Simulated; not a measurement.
# ZrZn, PBE: a self-consistent calculation at fixed positions

Program: an electronic-structure code (development build), plane waves with its own PAW datasets. The cell is a known structure type with other elements put in, then strained and with its atoms displaced. It was generated, and needn't be a real material.

## Input

Lengths are in Å, energies in eV and positions fractional. Keys for the starting density, mixing and convergence are left out.

```yaml
crystal:
  lattice:
    - [3.286256, -0.019366, 0.072855]
    - [-0.019366, 3.237953, -0.072578]
    - [0.072855, -0.072578, 3.44553]
  atoms:
    - { symbol: Zr, position: [0.002957, 0.986578, 0.014325] }
    - { symbol: Zn, position: [0.499824, 0.504597, 0.504333] }
kpoints:
  mp_grid: { grid: [6, 6, 5], shift: [0.0, 0.5, 0.5] }
magnetization:
  spin_polarized: false
scf:
  occupations: { method: fermi_dirac }
  lower_state_search: "off"
hamiltonian:
  pseudopotentials: { kind: paw }
  xc: pbe
basis:
  ecutwfc: 420
```

## Result

- Free energy: -7503.4030 eV per cell, -3751.7015 eV per atom (its zero depends on the PAW datasets)
- Energy extrapolated to zero smearing: -7503.3891 eV per cell
- Valence electrons: 24
- k-points at the start of the run: 90
- Spin: not polarised

Electrons near each atom are the smooth valence density's integral over a sphere (radii in Å: Zr 1.40, Zn 1.40). The spheres may overlap, only waves up to 11 Å⁻¹ are summed, and the values aren't ionic charges.

| Atom | Electrons |
|---|---|
| Zr 1 | 10.02 |
| Zn 2 | 11.46 |

Long-wave Fourier components of the smooth valence density, as its integral over the cell times exp(-iG·r), in electrons:

| h k l | d, Å | Re | Im |
|---|---|---|---|
| 0 0 1 | 3.441 | -2.25 | -0.38 |
| 1 0 0 | 3.284 | -2.36 | -0.13 |
| 0 1 0 | 3.236 | -2.42 | 0.81 |
| 1 0 1 | 2.428 | 11.7 | -0.67 |
| 0 1 -1 | 2.409 | 11.6 | 0.74 |
| 1 0 -1 | 2.326 | 11.2 | 0.49 |
| 1 -1 0 | 2.317 | 11.2 | -0.20 |
| 0 1 1 | 2.308 | 11.1 | -0.42 |
| 1 1 0 | 2.293 | 11.0 | 0.06 |
| 1 -1 1 | 1.979 | -3.20 | -0.61 |
| 1 1 -1 | 1.909 | -3.19 | 0.45 |
| 1 1 1 | 1.907 | -3.16 | 0.26 |
| 1 -1 -1 | 1.870 | -3.16 | -0.37 |
| 0 0 2 | 1.720 | 7.84 | -0.72 |

This state isn't known to be the ground state.
